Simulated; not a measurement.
# O5B2Sc2, PBE: a self-consistent calculation at fixed positions

Program: an electronic-structure code (development build), plane waves with its own PAW datasets. The cell is a crystal's, with a point defect. It was generated, and needn't be a real material.

## Input

Lengths are in Å, energies in eV and positions fractional. Keys for the starting density, mixing and convergence are left out.

```yaml
crystal:
  lattice:
    - [4.654256, -0.094686, 0.104289]
    - [-2.409129, 4.11539, -0.060066]
    - [-2.242719, 1.393559, 4.978038]
  atoms:
    - { symbol: O, position: [0.988497, 0.769696, 0.756921] }
    - { symbol: O, position: [0.244197, 0.479832, 0.731937] }
    - { symbol: O, position: [0.550052, 0.028959, 0.776291] }
    - { symbol: O, position: [0.042332, 0.243107, 0.24883] }
    - { symbol: O, position: [0.740463, 0.555105, 0.226268] }
    - { symbol: B, position: [0.241802, 0.733826, 0.7493] }
    - { symbol: B, position: [0.747323, 0.261059, 0.240437] }
    - { symbol: Sc, position: [0.991212, 0.989926, 0.010679] }
    - { symbol: Sc, position: [0.455512, 0.483307, 0.48905] }
kpoints:
  mp_grid: { grid: [5, 5, 4], shift: [0.0, 0.0, 0.0] }
magnetization:
  spin_polarized: false
scf:
  occupations: { method: fermi_dirac }
  lower_state_search: "off"
hamiltonian:
  pseudopotentials: { kind: paw }
  xc: pbe
basis:
  ecutwfc: 420
```

## Result

- Free energy: -7430.3866 eV per cell, -825.5985 eV per atom (its zero depends on the PAW datasets)
- Energy extrapolated to zero smearing: -7430.3865 eV per cell
- Valence electrons: 58
- k-points at the start of the run: 51
- Spin: not polarised

Electrons near each atom are the smooth valence density's integral over a sphere (radii in Å: O 0.95, B 1.15, Sc 1.40). The spheres may overlap, only waves up to 11 Å⁻¹ are summed, and the values aren't ionic charges.

| Atom | Electrons |
|---|---|
| O 1 | 5.98 |
| O 2 | 6.06 |
| O 3 | 5.89 |
| O 4 | 5.94 |
| O 5 | 5.94 |
| B 6 | 6.23 |
| B 7 | 4.15 |
| Sc 8 | 10.20 |
| Sc 9 | 9.94 |

Long-wave Fourier components of the smooth valence density, as its integral over the cell times exp(-iG·r), in electrons:

| h k l | d, Å | Re | Im |
|---|---|---|---|
| 0 0 1 | 5.029 | 1.52 | 4.25 |
| 0 1 0 | 3.928 | -3.98 | -0.18 |
| 1 -1 -1 | 3.923 | 0.15 | 5.23 |
| 1 0 0 | 3.872 | 5.15 | -1.01 |
| 1 -1 0 | 3.670 | 11.1 | 2.04 |
| 0 1 1 | 3.575 | 5.13 | 6.13 |
| 1 0 -1 | 3.459 | 3.76 | 7.56 |
| 1 0 1 | 2.785 | 18.8 | 0.17 |
| 0 1 -1 | 2.769 | 20.2 | -2.79 |
| 1 -1 -2 | 2.724 | 13.5 | 1.95 |
| 0 0 2 | 2.514 | -10.7 | -0.58 |
| 1 -1 1 | 2.480 | -0.82 | -8.10 |
| 0 1 2 | 2.420 | 3.16 | 1.51 |
| 1 -2 -1 | 2.384 | 1.48 | 2.54 |

This state isn't known to be the ground state.
